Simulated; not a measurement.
# Bi2O4Br2Sr2, PBE: a self-consistent calculation at fixed positions

Program: an electronic-structure code (development build), plane waves with its own PAW datasets. The cell is strained, with displaced atoms. It was generated, and needn't be a real material.

## Input

Lengths are in Å, energies in eV and positions fractional. Keys for the starting density, mixing and convergence are left out.

```yaml
crystal:
  lattice:
    - [5.745659, -0.04127, 0.002576]
    - [2.918713, -6.353744, 0.017414]
    - [-0.002521, 0.014199, -5.634658]
  atoms:
    - { symbol: Bi, position: [0.083014, 0.844099, 0.747868] }
    - { symbol: Bi, position: [0.929231, 0.153868, 0.248941] }
    - { symbol: O, position: [0.252467, 0.009929, 0.996921] }
    - { symbol: O, position: [0.751707, 0.992801, 0.500295] }
    - { symbol: O, position: [0.75869, 0.989966, 0.013818] }
    - { symbol: O, position: [0.247014, 0.989059, 0.505528] }
    - { symbol: Br, position: [0.760387, 0.513611, 0.757179] }
    - { symbol: Br, position: [0.253138, 0.48879, 0.250733] }
    - { symbol: Sr, position: [0.40708, 0.196712, 0.761332] }
    - { symbol: Sr, position: [0.602052, 0.791228, 0.253386] }
kpoints:
  mp_grid: { grid: [4, 3, 3], shift: [0.0, 0.0, 0.0] }
magnetization:
  spin_polarized: false
scf:
  occupations: { method: fermi_dirac }
  lower_state_search: "off"
hamiltonian:
  pseudopotentials: { kind: paw }
  xc: pbe
basis:
  ecutwfc: 420
```

## Result

- Free energy: -39726.6405 eV per cell, -3972.6641 eV per atom (its zero depends on the PAW datasets)
- Energy extrapolated to zero smearing: -39726.6405 eV per cell
- Valence electrons: 88
- k-points at the start of the run: 19
- Spin: not polarised

Electrons near each atom are the smooth valence density's integral over a sphere (radii in Å: Bi 1.40, O 0.95, Br 1.40, Sr 1.40). The spheres may overlap, only waves up to 11 Å⁻¹ are summed, and the values aren't ionic charges.

| Atom | Electrons |
|---|---|
| Bi 1 | 12.80 |
| Bi 2 | 12.77 |
| O 3 | 5.69 |
| O 4 | 5.67 |
| O 5 | 5.68 |
| O 6 | 5.70 |
| Br 7 | 6.10 |
| Br 8 | 6.10 |
| Sr 9 | 8.18 |
| Sr 10 | 8.17 |

Long-wave Fourier components of the smooth valence density, as the integral over the cell of the density times exp(-iG·r), in electrons:

| h k l | d, Å | Re | Im |
|---|---|---|---|
| 0 1 0 | 6.333 | 30.1 | 1.03 |
| 0 0 1 | 5.635 | 0.51 | -0.20 |
| 1 1 0 | 5.261 | 7.57 | -0.64 |
| 1 0 0 | 5.204 | 9.09 | -0.44 |
| 0 1 -1 | 4.220 | 5.44 | -1.50 |
| 0 1 1 | 4.199 | -5.69 | -1.11 |
| 1 1 -1 | 3.851 | 6.49 | 0.18 |
| 1 1 1 | 3.840 | -8.58 | -0.15 |
| 1 0 1 | 3.825 | 8.10 | -0.26 |
| 1 0 -1 | 3.820 | -8.56 | 0.13 |
| 1 2 0 | 3.426 | 6.13 | 0.17 |
| 1 -1 0 | 3.379 | 6.29 | -0.34 |
| 0 2 0 | 3.166 | 10.4 | 0.27 |
| 1 2 -1 | 2.933 | 27.4 | 0.04 |

This state isn't known to be the ground state.
